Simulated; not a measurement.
# Fe4Y2, r2SCAN: a self-consistent calculation at fixed positions

Program: an electronic-structure code (development build), plane waves with its own PAW datasets. The cell is a known structure type with other elements put in, at an estimated volume. It was generated, and needn't be a real material.

## Input

Lengths are in Å, energies in eV and positions fractional. Keys for the starting density, mixing and convergence are left out.

```yaml
crystal:
  lattice:
    - [0.0, 3.693976, 3.693976]
    - [3.693976, 0.0, 3.693976]
    - [3.693976, 3.693976, 0.0]
  atoms:
    - { symbol: Fe, position: [0.625, 0.625, 0.625] }
    - { symbol: Fe, position: [0.125, 0.625, 0.625] }
    - { symbol: Fe, position: [0.625, 0.625, 0.125] }
    - { symbol: Fe, position: [0.625, 0.125, 0.625] }
    - { symbol: "Y", position: [0.0, 0.0, 0.0] }
    - { symbol: "Y", position: [0.25, 0.25, 0.25] }
kpoints:
  mp_grid: { grid: [4, 4, 4], shift: [0.0, 0.0, 0.0] }
magnetization:
  spin_polarized: false
scf:
  occupations: { method: cold, width: 0.0568 }
  lower_state_search: "off"
hamiltonian:
  pseudopotentials: { kind: paw }
  xc: r2scan
basis:
  ecutwfc: 500
```

## Result

- Free energy: -25659.2172 eV per cell, -4276.5362 eV per atom (its zero depends on the PAW datasets)
- Energy extrapolated to zero smearing: -25659.2165 eV per cell
- Valence electrons: 86
- k-points at the start of the run: 8
- Spin: not polarised

Electrons near each atom are the smooth valence density's integral over a sphere (radii in Å: Fe 1.40, Y 1.40). The spheres may overlap, only waves up to 11 Å⁻¹ are summed, and the values aren't ionic charges.

| Atom | Electrons |
|---|---|
| Fe 1 | 15.65 |
| Fe 2 | 15.65 |
| Fe 3 | 15.65 |
| Fe 4 | 15.65 |
| Y 5 | 8.99 |
| Y 6 | 8.99 |

Long-wave Fourier components of the smooth valence density, as its integral over the cell times exp(-iG·r), in electrons:

| h k l | d, Å | Re | Im |
|---|---|---|---|
| 0 1 0 | 4.265 | -11.7 | 11.7 |
| 1 0 0 | 4.265 | -11.7 | 11.7 |
| 1 1 1 | 4.265 | -11.7 | -11.7 |
| 0 0 1 | 4.265 | -11.7 | 11.7 |
| 1 1 2 | 2.612 | 8.72 | 0.00 |
| 1 2 1 | 2.612 | 8.72 | 0.00 |
| 1 -1 0 | 2.612 | 8.72 | 0.00 |
| 2 1 1 | 2.612 | 8.72 | 0.00 |
| 0 1 -1 | 2.612 | 8.72 | 0.00 |
| 1 0 -1 | 2.612 | 8.72 | 0.00 |
| 0 2 1 | 2.228 | 16.5 | 16.5 |
| 1 2 2 | 2.228 | 16.5 | -16.5 |
| 2 0 1 | 2.228 | 16.5 | 16.5 |
| 2 1 2 | 2.228 | 16.5 | -16.5 |

This state isn't known to be the ground state.
